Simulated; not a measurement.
# Au12Zn4, PBE: a self-consistent calculation at fixed positions

Program: an electronic-structure code (development build), plane waves with its own PAW datasets. The cell is strained, with displaced atoms. It was generated, and needn't be a real material.

## Input

Lengths are in Å, energies in eV and positions fractional. Keys for the starting density, mixing and convergence are left out.

```yaml
crystal:
  lattice:
    - [0.039205, 5.695766, 0.014003]
    - [8.466203, -2.789444, -0.028711]
    - [0.014587, -0.014026, -5.636503]
  atoms:
    - { symbol: Au, position: [0.120334, 0.244988, 0.009677] }
    - { symbol: Au, position: [0.383906, 0.772009, 0.489479] }
    - { symbol: Au, position: [0.883598, 0.75911, 0.004034] }
    - { symbol: Au, position: [0.617915, 0.233097, 0.498169] }
    - { symbol: Zn, position: [0.379524, 0.735775, 0.997449] }
    - { symbol: Zn, position: [0.143493, 0.276317, 0.507865] }
    - { symbol: Zn, position: [0.631794, 0.264586, 0.991762] }
    - { symbol: Zn, position: [0.870513, 0.732164, 0.493104] }
    - { symbol: Au, position: [0.502115, 0.501592, 0.743847] }
    - { symbol: Au, position: [0.99629, 0.499325, 0.259733] }
    - { symbol: Au, position: [0.491469, 0.489777, 0.257306] }
    - { symbol: Au, position: [0.996038, 0.496056, 0.754654] }
    - { symbol: Au, position: [0.196978, 0.994203, 0.704976] }
    - { symbol: Au, position: [0.311094, 0.003185, 0.193458] }
    - { symbol: Au, position: [0.804248, 0.99663, 0.307251] }
    - { symbol: Au, position: [0.6847, 0.001924, 0.822147] }
kpoints:
  mp_grid: { grid: [4, 2, 3], shift: [0.5, 0.5, 0.0] }
magnetization:
  spin_polarized: false
scf:
  occupations: { method: fermi_dirac }
  lower_state_search: "off"
hamiltonian:
  pseudopotentials: { kind: paw }
  xc: pbe
basis:
  ecutwfc: 420
```

## Result

- Free energy: -171070.0946 eV per cell, -10691.8809 eV per atom (its zero depends on the PAW datasets)
- Energy extrapolated to zero smearing: -171070.0181 eV per cell
- Valence electrons: 276
- k-points at the start of the run: 12
- Spin: not polarised

Electrons near each atom are the smooth valence density's integral over a sphere (radii in Å: Au 1.40, Zn 1.40). The spheres may overlap, only waves up to 11 Å⁻¹ are summed, and the values aren't ionic charges.

| Atom | Electrons |
|---|---|
| Au 1 | 17.79 |
| Au 2 | 17.81 |
| Au 3 | 17.80 |
| Au 4 | 17.81 |
| Zn 5 | 11.19 |
| Zn 6 | 11.23 |
| Zn 7 | 11.24 |
| Zn 8 | 11.21 |
| Au 9 | 17.85 |
| Au 10 | 17.86 |
| Au 11 | 17.86 |
| Au 12 | 17.85 |
| Au 13 | 17.84 |
| Au 14 | 17.87 |
| Au 15 | 17.84 |
| Au 16 | 17.87 |

Long-wave Fourier components of the smooth valence density, as its integral over the cell times exp(-iG·r), in electrons:

| h k l | d, Å | Re | Im |
|---|---|---|---|
| 0 1 0 | 8.485 | 0.76 | -1.03 |
| 0 0 1 | 5.636 | 0.63 | -2.10 |
| 1 0 0 | 5.422 | -2.99 | -0.32 |
| 1 -1 0 | 5.377 | -3.17 | -1.25 |
| 0 1 1 | 4.706 | 3.16 | -0.98 |
| 0 1 -1 | 4.684 | 2.36 | 0.19 |
| 0 2 0 | 4.243 | 21.6 | 5.93 |
| 1 1 0 | 4.041 | -4.82 | 1.23 |
| 1 -2 0 | 3.986 | -5.42 | -0.73 |
| 1 0 -1 | 3.914 | 9.47 | 1.42 |
| 1 -1 -1 | 3.903 | 7.16 | 2.71 |
| 1 0 1 | 3.901 | 9.32 | 0.21 |
| 1 -1 1 | 3.878 | 9.97 | -0.55 |
| 0 2 1 | 3.398 | 0.10 | -0.49 |

This state isn't known to be the ground state.
